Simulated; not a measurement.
# Si2V6, a composed functional: a self-consistent calculation at fixed positions

Program: an electronic-structure code (development build), plane waves with its own PAW datasets. The cell is a known structure type with other elements put in, at an estimated volume. It was generated, and needn't be a real material.

## Input

Lengths are in Å, energies in eV and positions fractional. Keys for the starting density, mixing and convergence are left out.

```yaml
crystal:
  lattice:
    - [4.598604, 0.0, 0.0]
    - [0.0, 4.598604, 0.0]
    - [0.0, 0.0, 4.598604]
  atoms:
    - { symbol: Si, position: [0.0, 0.0, 0.0] }
    - { symbol: Si, position: [0.5, 0.5, 0.5] }
    - { symbol: V, position: [0.25, 0.0, 0.5] }
    - { symbol: V, position: [0.5, 0.75, 0.0] }
    - { symbol: V, position: [0.75, 0.0, 0.5] }
    - { symbol: V, position: [0.5, 0.25, 0.0] }
    - { symbol: V, position: [0.0, 0.5, 0.75] }
    - { symbol: V, position: [0.0, 0.5, 0.25] }
kpoints:
  mp_grid: { grid: [4, 4, 4], shift: [0.0, 0.0, 0.0] }
magnetization:
  spin_polarized: false
scf:
  occupations: { method: fermi_dirac }
  lower_state_search: "off"
hamiltonian:
  pseudopotentials: { kind: paw }
  xc: { exchange: r2scan, correlation: pbesol }
basis:
  ecutwfc: 500
```

## Result

- Free energy: -18810.1411 eV per cell, -2351.2676 eV per atom (its zero depends on the PAW datasets)
- Energy extrapolated to zero smearing: -18809.9898 eV per cell
- Valence electrons: 86
- k-points at the start of the run: 10
- Spin: not polarised

Electrons near each atom are the smooth valence density's integral over a sphere (radii in Å: Si 1.40, V 1.40). The spheres may overlap, only waves up to 11 Å⁻¹ are summed, and the values aren't ionic charges.

| Atom | Electrons |
|---|---|
| Si 1 | 4.05 |
| Si 2 | 4.05 |
| V 3 | 12.80 |
| V 4 | 12.80 |
| V 5 | 12.80 |
| V 6 | 12.80 |
| V 7 | 12.80 |
| V 8 | 12.80 |

Long-wave Fourier components of the smooth valence density, as its integral over the cell times exp(-iG·r), in electrons:

| h k l | d, Å | Re | Im |
|---|---|---|---|
| 0 1 1 | 3.252 | -15.0 | 0.00 |
| 0 1 -1 | 3.252 | -15.0 | 0.00 |
| 1 0 1 | 3.252 | -15.0 | 0.00 |
| 1 0 -1 | 3.252 | -15.0 | 0.00 |
| 1 1 0 | 3.252 | -15.0 | 0.00 |
| 1 -1 0 | 3.252 | -15.0 | 0.00 |
| 0 0 2 | 2.299 | 13.9 | 0.00 |
| 0 2 0 | 2.299 | 13.9 | 0.00 |
| 2 0 0 | 2.299 | 13.9 | 0.00 |
| 0 1 2 | 2.057 | 23.3 | 0.00 |
| 0 1 -2 | 2.057 | 23.3 | 0.00 |
| 0 2 1 | 2.057 | -23.3 | 0.00 |
| 0 2 -1 | 2.057 | -23.3 | 0.00 |
| 1 0 2 | 2.057 | -23.3 | 0.00 |

This state isn't known to be the ground state.
